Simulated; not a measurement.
# Pt5AsTa, r2SCAN: a self-consistent calculation at fixed positions

Program: an electronic-structure code (development build), plane waves with its own PAW datasets. The cell is a known structure type with other elements put in, at an estimated volume. It was generated, and needn't be a real material.

## Input

Lengths are in Å, energies in eV and positions fractional. Keys for the starting density, mixing and convergence are left out.

```yaml
crystal:
  lattice:
    - [3.970243, 0.0, 0.0]
    - [0.0, 3.970243, 0.0]
    - [0.0, 0.0, 7.163062]
  atoms:
    - { symbol: Pt, position: [0.0, 0.5, 0.27938] }
    - { symbol: Pt, position: [0.5, 0.0, 0.27938] }
    - { symbol: Pt, position: [0.0, 0.5, 0.72062] }
    - { symbol: Pt, position: [0.5, 0.0, 0.72062] }
    - { symbol: Pt, position: [0.0, 0.0, 0.0] }
    - { symbol: As, position: [0.0, 0.0, 0.5] }
    - { symbol: Ta, position: [0.5, 0.5, 0.0] }
kpoints:
  mp_grid: { grid: [5, 5, 3], shift: [0.0, 0.0, 0.0] }
magnetization:
  spin_polarized: false
scf:
  occupations: { method: fermi_dirac }
  lower_state_search: "off"
hamiltonian:
  pseudopotentials: { kind: paw }
  xc: r2scan
basis:
  ecutwfc: 500
```

## Result

- Free energy: -77496.2367 eV per cell, -11070.8910 eV per atom (its zero depends on the PAW datasets)
- Energy extrapolated to zero smearing: -77496.1607 eV per cell
- Valence electrons: 118
- k-points at the start of the run: 12
- Spin: not polarised

Electrons near each atom are the smooth valence density's integral over a sphere (radii in Å: Pt 1.40, As 1.40, Ta 1.40). The spheres may overlap, only waves up to 11 Å⁻¹ are summed, and the values aren't ionic charges.

| Atom | Electrons |
|---|---|
| Pt 1 | 17.18 |
| Pt 2 | 17.18 |
| Pt 3 | 17.18 |
| Pt 4 | 17.18 |
| Pt 5 | 17.21 |
| As 6 | 14.64 |
| Ta 7 | 11.08 |

Long-wave Fourier components of the smooth valence density, as its integral over the cell times exp(-iG·r), in electrons:

| h k l | d, Å | Re | Im |
|---|---|---|---|
| 0 0 1 | 7.163 | 1.90 | 0.00 |
| 0 1 0 | 3.970 | 16.5 | 0.00 |
| 1 0 0 | 3.970 | 16.5 | 0.00 |
| 0 0 2 | 3.582 | -15.3 | 0.00 |
| 0 1 1 | 3.473 | -6.17 | 0.00 |
| 0 1 -1 | 3.473 | -6.17 | 0.00 |
| 1 0 1 | 3.473 | -6.17 | 0.00 |
| 1 0 -1 | 3.473 | -6.17 | 0.00 |
| 1 1 0 | 2.807 | -15.0 | 0.00 |
| 1 -1 0 | 2.807 | -15.0 | 0.00 |
| 0 1 2 | 2.659 | 13.3 | 0.00 |
| 0 1 -2 | 2.659 | 13.3 | 0.00 |
| 1 0 2 | 2.659 | 13.3 | 0.00 |
| 1 0 -2 | 2.659 | 13.3 | 0.00 |

This state isn't known to be the ground state.
